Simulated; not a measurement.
# HgAg2I4, PBE: a self-consistent calculation at fixed positions

Program: an electronic-structure code (development build), plane waves with its own PAW datasets. The cell matches entry 1010459 of the Crystallography Open Database, at 1.045 times its volume per atom.

## Input

Lengths are in Å, energies in eV and positions fractional. Keys for the starting density, mixing and convergence are left out.

```yaml
crystal:
  lattice:
    - [6.434388, 0.0, 0.0]
    - [0.0, 6.434388, 0.0]
    - [0.0, 0.0, 6.434388]
  atoms:
    - { symbol: Hg, position: [0.0, 0.0, 0.0] }
    - { symbol: Ag, position: [0.0, 0.5, 0.5] }
    - { symbol: Ag, position: [0.5, 0.0, 0.5] }
    - { symbol: I, position: [0.27, 0.27, 0.225] }
    - { symbol: I, position: [0.27, 0.73, 0.775] }
    - { symbol: I, position: [0.73, 0.73, 0.225] }
    - { symbol: I, position: [0.73, 0.27, 0.775] }
kpoints:
  mp_grid: { grid: [3, 3, 3], shift: [0.5, 0.5, 0.5] }
magnetization:
  spin_polarized: false
scf:
  occupations: { method: fermi_dirac }
  lower_state_search: "off"
hamiltonian:
  pseudopotentials: { kind: paw }
  xc: pbe
basis:
  ecutwfc: 420
```

## Result

- Free energy: -59048.1764 eV per cell, -8435.4538 eV per atom (its zero depends on the PAW datasets)
- Energy extrapolated to zero smearing: -59048.1761 eV per cell
- Valence electrons: 126
- k-points at the start of the run: 6
- Spin: not polarised

Electrons near each atom are the smooth valence density's integral over a sphere (radii in Å: Hg 1.40, Ag 1.40, I 1.40). The spheres may overlap, only waves up to 11 Å⁻¹ are summed, and the values aren't ionic charges.

| Atom | Electrons |
|---|---|
| Hg 1 | 18.52 |
| Ag 2 | 17.94 |
| Ag 3 | 17.94 |
| I 4 | 15.07 |
| I 5 | 15.07 |
| I 6 | 15.07 |
| I 7 | 15.07 |

Long-wave Fourier components of the smooth valence density, as the integral over the cell of the density times exp(-iG·r), in electrons:

| h k l | d, Å | Re | Im |
|---|---|---|---|
| 0 0 1 | 6.434 | -7.26 | 0.00 |
| 0 1 0 | 6.434 | 10.3 | 0.00 |
| 1 0 0 | 6.434 | 10.3 | 0.00 |
| 0 1 1 | 4.550 | 14.8 | 0.00 |
| 0 1 -1 | 4.550 | 14.8 | 0.00 |
| 1 0 1 | 4.550 | 14.8 | 0.00 |
| 1 0 -1 | 4.550 | 14.8 | 0.00 |
| 1 1 0 | 4.550 | -14.6 | 0.00 |
| 1 -1 0 | 4.550 | -14.6 | 0.00 |
| 1 1 1 | 3.715 | 43.4 | 46.1 |
| 1 1 -1 | 3.715 | 43.4 | -46.1 |
| 1 -1 1 | 3.715 | 43.4 | -46.1 |
| 1 -1 -1 | 3.715 | 43.4 | 46.1 |
| 0 0 2 | 3.217 | -0.94 | 0.00 |

This state isn't known to be the ground state.
